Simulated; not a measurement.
# Sb2Ca2Ti2O, LDA +U with spin-orbit coupling: a self-consistent calculation at fixed positions

Program: an electronic-structure code (development build), plane waves with its own PAW datasets. The cell is a known structure type with other elements put in, then strained and with its atoms displaced. It was generated, and needn't be a real material.

## Input

Lengths are in Å, energies in eV and positions fractional. Keys for the starting density, mixing and convergence are left out.

```yaml
crystal:
  lattice:
    - [-0.034412, 4.392037, -0.086126]
    - [4.231568, -0.034412, 0.057653]
    - [1.983636, 2.350519, -8.353098]
  atoms:
    - { symbol: Sb, position: [0.056847, 0.070407, 0.763234] }
    - { symbol: Sb, position: [0.924058, 0.922992, 0.209503] }
    - { symbol: Ca, position: [0.299759, 0.291001, 0.377315] }
    - { symbol: Ca, position: [0.730996, 0.727399, 0.618578] }
    - { symbol: Ti, position: [0.568143, 0.983466, 0.979146], spin: 1, spin_axis: [1.0, 0.0, 0.0] }
    - { symbol: Ti, position: [0.002916, 0.485364, 0.981145], spin: 1, spin_axis: [-0.5, 0.86602, 0.0] }
    - { symbol: O, position: [0.493388, 0.520021, 0.020113] }
kpoints:
  mp_grid: { grid: [4, 4, 2], shift: [0.5, 0.0, 0.5] }
magnetization:
  noncollinear: true
  spin_orbit: true
scf:
  occupations: { method: gaussian, width: 0.2818 }
hamiltonian:
  pseudopotentials: { kind: paw_fr }
  xc: lda
  hubbard:
    projectors: all-electron-ortho-atomic
    sites: [{ species: Ti, l: d, u_eff: 6.34 }]
basis:
  ecutwfc: 420
```

## Result

- Free energy: -21673.4651 eV per cell, -3096.2093 eV per atom (its zero depends on the PAW datasets)
- Energy extrapolated to zero smearing: -21673.4431 eV per cell
- Valence electrons: 80
- k-points at the start of the run: 32
- Spin: spinor wavefunctions
- Total spin moment of the cell: about (0.0, 0.1, 0.0) μB

Electrons near each atom are the smooth valence density's integral over a sphere (radii in Å: Sb 1.40, Ca 1.40, Ti 1.40, O 0.95). The spheres may overlap, only waves up to 11 Å⁻¹ are summed, and the values aren't ionic charges. The spin moments are the program's own, under a smooth weight round each atom that overlaps its neighbours', so an atom can show some of a neighbour's spin and they needn't add up to the total.

| Atom | Electrons | Spin moment (x, y, z), μB |
|---|---|---|
| Sb 1 | 13.56 | 0.00, -0.01, 0.00 |
| Sb 2 | 13.36 | 0.00, 0.02, 0.00 |
| Ca 3 | 8.42 | 0.00, 0.00, 0.00 |
| Ca 4 | 8.50 | 0.00, -0.01, 0.00 |
| Ti 5 | 11.26 | 0.30, -1.29, -0.12 |
| Ti 6 | 10.93 | -0.31, 1.34, 0.13 |
| O 7 | 5.70 | 0.01, -0.03, 0.00 |

Eigenvalues of the Hubbard occupation matrices (spin and orbital together):

- Ti 5 3d: 0.05 0.07 0.09 0.09 0.11 0.14 0.17 0.20 0.91 0.94
- Ti 6 3d: 0.04 0.05 0.05 0.07 0.12 0.14 0.15 0.18 0.94 0.95

Long-wave Fourier components of the smooth valence density, as its integral over the cell times exp(-iG·r), in electrons:

| h k l | d, Å | Re | Im |
|---|---|---|---|
| 0 0 1 | 8.332 | 19.3 | 2.19 |
| 1 0 1 | 4.287 | 0.24 | 6.54 |
| 1 0 0 | 4.203 | 13.2 | 4.95 |
| 0 0 2 | 4.166 | 2.25 | -0.49 |
| 0 1 0 | 4.127 | 12.2 | 1.35 |
| 0 1 1 | 4.074 | 0.61 | 3.27 |
| 1 0 2 | 3.512 | -7.19 | -0.03 |
| 0 1 -1 | 3.410 | -0.52 | -0.41 |
| 1 0 -1 | 3.379 | 1.65 | 1.30 |
| 0 1 2 | 3.322 | -6.13 | -0.88 |
| 1 -1 0 | 3.069 | 20.4 | 5.71 |
| 1 1 1 | 3.023 | 15.8 | 0.17 |
| 1 -1 1 | 2.925 | -15.3 | 3.49 |
| 1 1 2 | 2.849 | -20.1 | -4.05 |

This state isn't known to be the ground state.
